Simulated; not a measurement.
# Mg7O8, r2SCAN: a self-consistent calculation at fixed positions

Program: an electronic-structure code (development build), plane waves with its own PAW datasets. The cell is a crystal's, with a point defect. It was generated, and needn't be a real material.

## Input

Lengths are in Å, energies in eV and positions fractional. Keys for the starting density, mixing and convergence are left out.

```yaml
crystal:
  lattice:
    - [0.0, 4.22703308, 4.22703308]
    - [4.22703308, 0.0, 4.22703308]
    - [4.22703308, 4.22703308, 0.0]
  atoms:
    - { symbol: Mg, position: [0.0, 0.0, 0.5] }
    - { symbol: Mg, position: [0.0, 0.5, 0.0] }
    - { symbol: Mg, position: [0.0, 0.5, 0.5] }
    - { symbol: Mg, position: [0.5, 0.0, 0.0] }
    - { symbol: Mg, position: [0.5, 0.0, 0.5] }
    - { symbol: Mg, position: [0.5, 0.5, 0.0] }
    - { symbol: Mg, position: [0.5, 0.5, 0.5] }
    - { symbol: O, position: [0.25, 0.25, 0.25] }
    - { symbol: O, position: [0.264539292, 0.264539292, 0.735460708], spin: 0.3333 }
    - { symbol: O, position: [0.264539292, 0.735460708, 0.264539292], spin: 0.3333 }
    - { symbol: O, position: [0.264539292, 0.735460708, 0.735460708], spin: 0.3333 }
    - { symbol: O, position: [0.735460708, 0.264539292, 0.264539292], spin: 0.3333 }
    - { symbol: O, position: [0.735460708, 0.264539292, 0.735460708], spin: 0.3333 }
    - { symbol: O, position: [0.735460708, 0.735460708, 0.264539292], spin: 0.3333 }
    - { symbol: O, position: [0.75, 0.75, 0.75] }
kpoints:
  mp_grid: { grid: [4, 4, 4], shift: [0.0, 0.0, 0.0] }
magnetization:
  spin_polarized: true
scf:
  occupations: { method: fermi_dirac }
hamiltonian:
  pseudopotentials: { kind: paw }
  xc: r2scan
basis:
  ecutwfc: 500
```

## Result

- Free energy: -18051.1011 eV per cell, -1203.4067 eV per atom (its zero depends on the PAW datasets)
- Energy extrapolated to zero smearing: -18051.0043 eV per cell
- Valence electrons: 118
- k-points at the start of the run: 8
- Spin: collinear
- Total spin moment of the cell: about 2.0 μB

Electrons near each atom are the smooth valence density's integral over a sphere (radii in Å: Mg 1.40, O 0.95). The spheres may overlap, only waves up to 11 Å⁻¹ are summed, and the values aren't ionic charges. The spin moments are the program's own, from other spheres that don't overlap.

| Atom | Electrons | Spin moment, μB |
|---|---|---|
| Mg 1 | 9.60 | 0.00 |
| Mg 2 | 9.60 | 0.00 |
| Mg 3 | 9.60 | 0.00 |
| Mg 4 | 9.60 | 0.00 |
| Mg 5 | 9.60 | 0.00 |
| Mg 6 | 9.60 | 0.00 |
| Mg 7 | 10.37 | 0.01 |
| O 8 | 5.81 | 0.03 |
| O 9 | 5.72 | 0.30 |
| O 10 | 5.72 | 0.30 |
| O 11 | 5.72 | 0.30 |
| O 12 | 5.72 | 0.30 |
| O 13 | 5.72 | 0.30 |
| O 14 | 5.72 | 0.30 |
| O 15 | 5.81 | 0.03 |

Long-wave Fourier components of the smooth valence density, as the integral over the cell of the density times exp(-iG·r), in electrons:

| h k l | d, Å | Re | Im |
|---|---|---|---|
| 0 0 1 | 4.881 | -11.4 | 0.00 |
| 0 1 0 | 4.881 | -11.4 | 0.00 |
| 1 0 0 | 4.881 | -11.4 | 0.00 |
| 1 1 1 | 4.881 | -11.4 | 0.00 |
| 0 1 1 | 4.227 | -7.89 | 0.00 |
| 1 0 1 | 4.227 | -7.89 | 0.00 |
| 1 1 0 | 4.227 | -7.89 | 0.00 |
| 0 1 -1 | 2.989 | -6.66 | 0.00 |
| 1 0 -1 | 2.989 | -6.66 | 0.00 |
| 1 1 2 | 2.989 | -6.66 | 0.00 |
| 1 2 1 | 2.989 | -6.66 | 0.00 |
| 1 -1 0 | 2.989 | -6.66 | 0.00 |
| 2 1 1 | 2.989 | -6.66 | 0.00 |
| 0 1 2 | 2.549 | -5.83 | 0.00 |

This state isn't known to be the ground state.
